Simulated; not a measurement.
# Re2P2Ba, PBE: a self-consistent calculation at fixed positions

Program: an electronic-structure code (development build), plane waves with its own PAW datasets. The cell is a known structure type with other elements put in, at an estimated volume. It was generated, and needn't be a real material.

## Input

Lengths are in Å, energies in eV and positions fractional. Keys for the starting density, mixing and convergence are left out.

```yaml
crystal:
  lattice:
    - [2.206352, 3.821512, 0.0]
    - [-2.206352, 3.821512, 0.0]
    - [0.0, 0.0, 7.49327]
  atoms:
    - { symbol: Re, position: [0.3333, 0.3334, 0.6247] }
    - { symbol: Re, position: [0.6667, 0.6666, 0.3753] }
    - { symbol: P, position: [0.3333, 0.3334, 0.268] }
    - { symbol: P, position: [0.6667, 0.6666, 0.732] }
    - { symbol: Ba, position: [0.0, 0.0, 0.0] }
kpoints:
  mp_grid: { grid: [5, 5, 3], shift: [0.0, 0.0, 0.0] }
magnetization:
  spin_polarized: false
scf:
  occupations: { method: fermi_dirac, width: 0.0476 }
  lower_state_search: "off"
hamiltonian:
  pseudopotentials: { kind: paw }
  xc: pbe
basis:
  ecutwfc: 420
```

## Result

- Free energy: -29195.6059 eV per cell, -5839.1212 eV per atom (its zero depends on the PAW datasets)
- Energy extrapolated to zero smearing: -29195.5752 eV per cell
- Valence electrons: 50
- k-points at the start of the run: 24
- Spin: not polarised

Electrons near each atom are the smooth valence density's integral over a sphere (radii in Å: Re 1.40, P 1.39, Ba 1.40). The spheres may overlap, only waves up to 11 Å⁻¹ are summed, and the values aren't ionic charges.

| Atom | Electrons |
|---|---|
| Re 1 | 13.21 |
| Re 2 | 13.21 |
| P 3 | 4.46 |
| P 4 | 4.46 |
| Ba 5 | 7.40 |

Long-wave Fourier components of the smooth valence density, as its integral over the cell times exp(-iG·r), in electrons:

| h k l | d, Å | Re | Im |
|---|---|---|---|
| 0 0 1 | 7.493 | -11.9 | 0.00 |
| 0 1 0 | 3.821 | -7.84 | 0.00 |
| 1 0 0 | 3.821 | -7.82 | 0.00 |
| 1 1 0 | 3.821 | -7.82 | 0.00 |
| 0 0 2 | 3.747 | -0.22 | 0.00 |
| 0 1 1 | 3.404 | 18.4 | 0.00 |
| 0 1 -1 | 3.404 | 3.50 | 0.00 |
| 1 0 1 | 3.404 | 18.4 | 0.00 |
| 1 0 -1 | 3.404 | 3.49 | 0.00 |
| 1 1 1 | 3.404 | 3.49 | 0.00 |
| 1 1 -1 | 3.404 | 18.4 | 0.00 |
| 0 1 2 | 2.675 | -7.82 | 0.00 |
| 0 1 -2 | 2.675 | 15.7 | 0.00 |
| 1 0 2 | 2.675 | -7.83 | 0.00 |

This state isn't known to be the ground state.
